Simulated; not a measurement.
# C2BNH6, a composed functional: a self-consistent calculation at fixed positions

Program: an electronic-structure code (development build), plane waves with its own PAW datasets. The system is an isolated atom, molecule or cluster in a periodic box.

## Input

Lengths are in Å, energies in eV and positions fractional. Keys for the starting density, mixing and convergence are left out.

```yaml
crystal:
  lattice:
    - [13.258313, 0.0, 0.0]
    - [0.0, 13.698307, 0.0]
    - [0.0, 0.0, 14.461402]
  atoms:
    - { symbol: C, position: [0.562897267, 0.557754194, 0.394380964] }
    - { symbol: B, position: [0.53477726, 0.505096622, 0.485877973] }
    - { symbol: C, position: [0.507262982, 0.454209233, 0.570200323] }
    - { symbol: "N", position: [0.399751538, 0.442539345, 0.591284577] }
    - { symbol: H, position: [0.614252538, 0.626642875, 0.424200644] }
    - { symbol: H, position: [0.50002595, 0.583830369, 0.359821333] }
    - { symbol: H, position: [0.609645035, 0.516958497, 0.353655936] }
    - { symbol: H, position: [0.56721654, 0.424141371, 0.612974587] }
    - { symbol: H, position: [0.392545053, 0.373357125, 0.613834537] }
    - { symbol: H, position: [0.385747462, 0.493968482, 0.646344064] }
kpoints:
  mp_grid: { grid: [1, 1, 1], shift: [0.0, 0.0, 0.0] }
magnetization:
  spin_polarized: false
scf:
  occupations: { method: fixed }
  lower_state_search: "off"
hamiltonian:
  pseudopotentials: { kind: paw }
  xc: { exchange: { pbe: 0.82, b88: 0.18 }, correlation: lyp }
basis:
  ecutwfc: 420
```

## Result

- Free energy: -1136.5622 eV per cell, -113.6562 eV per atom (its zero depends on the PAW datasets)
- Valence electrons: 22
- k-points at the start of the run: 1
- Spin: not polarised

Electrons near each atom are the smooth valence density's integral over a sphere (radii in Å: C 1.06, B 1.15, N 1.02, H 0.66). The spheres may overlap, only waves up to 11 Å⁻¹ are summed, and the values aren't ionic charges.

| Atom | Electrons |
|---|---|
| C 1 | 4.58 |
| B 2 | 3.26 |
| C 3 | 4.47 |
| N 4 | 5.37 |
| H 5 | 0.71 |
| H 6 | 0.92 |
| H 7 | 0.96 |
| H 8 | 0.87 |
| H 9 | 0.99 |
| H 10 | 0.86 |

Long-wave Fourier components of the smooth valence density, as its integral over the cell times exp(-iG·r), in electrons:

| h k l | d, Å | Re | Im |
|---|---|---|---|
| 0 0 1 | 14.461 | -17.9 | 1.77 |
| 0 1 0 | 13.698 | -19.9 | -1.30 |
| 1 0 0 | 13.258 | -19.1 | -0.23 |
| 0 1 1 | 9.945 | 19.8 | -0.45 |
| 0 1 -1 | 9.945 | 12.5 | 2.88 |
| 1 0 1 | 9.773 | 19.3 | -1.15 |
| 1 0 -1 | 9.773 | 11.8 | 1.50 |
| 1 1 0 | 9.527 | 15.0 | 1.29 |
| 1 -1 0 | 9.527 | 19.6 | -0.79 |
| 1 1 1 | 7.956 | -18.8 | -0.05 |
| 1 1 -1 | 7.956 | -5.77 | -2.34 |
| 1 -1 1 | 7.956 | -16.2 | 2.16 |
| 1 -1 -1 | 7.956 | -15.7 | -0.56 |
| 0 0 2 | 7.231 | 7.98 | -3.29 |

This state isn't known to be the ground state.
